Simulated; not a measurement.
# B2Fe2Zr, a composed functional: a self-consistent calculation at fixed positions

Program: an electronic-structure code (development build), plane waves with its own PAW datasets. The cell is a known structure type with other elements put in, then strained and with its atoms displaced. It was generated, and needn't be a real material.

## Input

Lengths are in Å, energies in eV and positions fractional. Keys for the starting density, mixing and convergence are left out.

```yaml
crystal:
  lattice:
    - [-0.02264, 3.282374, 0.011371]
    - [3.340813, -0.02264, -0.13859]
    - [1.84426, 1.614675, -4.700911]
  atoms:
    - { symbol: B, position: [0.385095, 0.373368, 0.243661] }
    - { symbol: B, position: [0.620753, 0.614148, 0.740365] }
    - { symbol: Fe, position: [0.750239, 0.237117, 0.509683], spin: 4.0 }
    - { symbol: Fe, position: [0.256208, 0.744962, 0.492981], spin: -4.0 }
    - { symbol: Zr, position: [0.010813, 0.013346, 0.999066] }
kpoints:
  mp_grid: { grid: [6, 6, 4], shift: [0, 0, 0] }
magnetization:
  spin_polarized: true
scf:
  occupations: { method: fermi_dirac }
hamiltonian:
  pseudopotentials: { kind: paw }
  xc:
    exchange: pbe
    correlation: pbe
    exx: { coeff: 0.19, omega: 0.134 }
basis:
  ecutwfc: 420
```

## Result

- Free energy: -13457.3106 eV per cell, -2691.4621 eV per atom (its zero depends on the PAW datasets)
- Energy extrapolated to zero smearing: -13457.2892 eV per cell
- Valence electrons: 50
- k-points at the start of the run: 76
- Spin: collinear
- Total spin moment of the cell: about -3.4 μB

Electrons near each atom are the smooth valence density's integral over a sphere (radii in Å: B 1.15, Fe 1.40, Zr 1.40). The spheres may overlap, only waves up to 11 Å⁻¹ are summed, and the values aren't ionic charges. The spin moments are the program's own, from other spheres that don't overlap.

| Atom | Electrons | Spin moment, μB |
|---|---|---|
| B 1 | 3.18 | 0.11 |
| B 2 | 3.30 | 0.11 |
| Fe 3 | 16.95 | -1.76 |
| Fe 4 | 16.97 | -1.77 |
| Zr 5 | 10.21 | 0.01 |

Long-wave Fourier components of the smooth valence density, as its integral over the cell times exp(-iG·r), in electrons:

| h k l | d, Å | Re | Im |
|---|---|---|---|
| 0 0 1 | 4.626 | -18.9 | 0.28 |
| 0 1 1 | 3.220 | 4.96 | -0.68 |
| 1 0 0 | 3.099 | 3.49 | -0.37 |
| 1 0 1 | 3.087 | 3.35 | -0.43 |
| 0 1 0 | 3.057 | 4.50 | -0.57 |
| 0 1 2 | 2.361 | 4.03 | -0.18 |
| 1 -1 0 | 2.354 | -13.4 | 1.46 |
| 1 1 1 | 2.323 | -13.5 | -1.00 |
| 0 0 2 | 2.313 | 21.2 | -0.46 |
| 1 0 -1 | 2.254 | 6.31 | -0.38 |
| 1 0 2 | 2.241 | 6.63 | -0.17 |
| 0 1 -1 | 2.177 | 3.23 | -0.43 |
| 1 -1 -1 | 2.152 | 21.5 | -1.20 |
| 1 1 2 | 2.121 | 20.9 | -0.15 |

This state isn't known to be the ground state.
